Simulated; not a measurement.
# Eu2Se2, a composed functional: a self-consistent calculation at fixed positions

Program: an electronic-structure code (development build), plane waves with its own PAW datasets. The cell is a known structure type with other elements put in, then strained and with its atoms displaced. It was generated, and needn't be a real material.

## Input

Lengths are in Å, energies in eV and positions fractional. Keys for the starting density, mixing and convergence are left out.

```yaml
crystal:
  lattice:
    - [4.106206, -0.085296, 0.025891]
    - [-2.031772, 1.195279, 7.992241]
    - [2.126972, -3.676136, 0.041505]
  atoms:
    - { symbol: Eu, position: [0.482357, 0.496278, 0.498865] }
    - { symbol: Eu, position: [0.000426, 0.99782, 0.021096] }
    - { symbol: Se, position: [0.217743, 0.707946, 0.218988] }
    - { symbol: Se, position: [0.793883, 0.293008, 0.735068] }
kpoints:
  mp_grid: { grid: [5, 3, 5], shift: [0.5, 0.5, 0.5] }
magnetization:
  spin_polarized: false
scf:
  occupations: { method: fermi_dirac }
  lower_state_search: standard
hamiltonian:
  pseudopotentials: { kind: paw }
  xc: { exchange: r2scan, correlation: pbesol }
basis:
  ecutwfc: 500
```

## Result

- Free energy: -28544.3016 eV per cell, -7136.0754 eV per atom (its zero depends on the PAW datasets)
- Energy extrapolated to zero smearing: -28544.1718 eV per cell
- Valence electrons: 66
- k-points at the start of the run: 38
- Spin: not polarised

Electrons near each atom are the smooth valence density's integral over a sphere (radii in Å: Eu 1.40, Se 1.40). The spheres may overlap, only waves up to 11 Å⁻¹ are summed, and the values aren't ionic charges.

| Atom | Electrons |
|---|---|
| Eu 1 | 14.74 |
| Eu 2 | 14.65 |
| Se 3 | 15.16 |
| Se 4 | 15.18 |

Long-wave Fourier components of the smooth valence density, as its integral over the cell times exp(-iG·r), in electrons:

| h k l | d, Å | Re | Im |
|---|---|---|---|
| 0 1 0 | 8.014 | -8.03 | -0.12 |
| 0 2 0 | 4.007 | 1.62 | 1.02 |
| 0 0 1 | 3.598 | 1.11 | -1.37 |
| 1 -1 1 | 3.587 | -0.63 | -2.76 |
| 1 0 1 | 3.498 | -1.32 | -2.68 |
| 1 0 0 | 3.476 | 5.74 | -1.44 |
| 0 1 -1 | 3.462 | -1.60 | 5.20 |
| 1 -1 0 | 3.368 | -2.38 | 1.54 |
| 0 1 1 | 3.128 | 41.2 | 2.13 |
| 1 -2 1 | 3.087 | 41.2 | 1.56 |
| 1 1 0 | 3.035 | 38.7 | 0.64 |
| 1 1 1 | 2.925 | 11.4 | -1.30 |
| 0 2 -1 | 2.877 | 9.73 | -0.37 |
| 1 -2 0 | 2.832 | 6.14 | -1.06 |

This state isn't known to be the ground state.
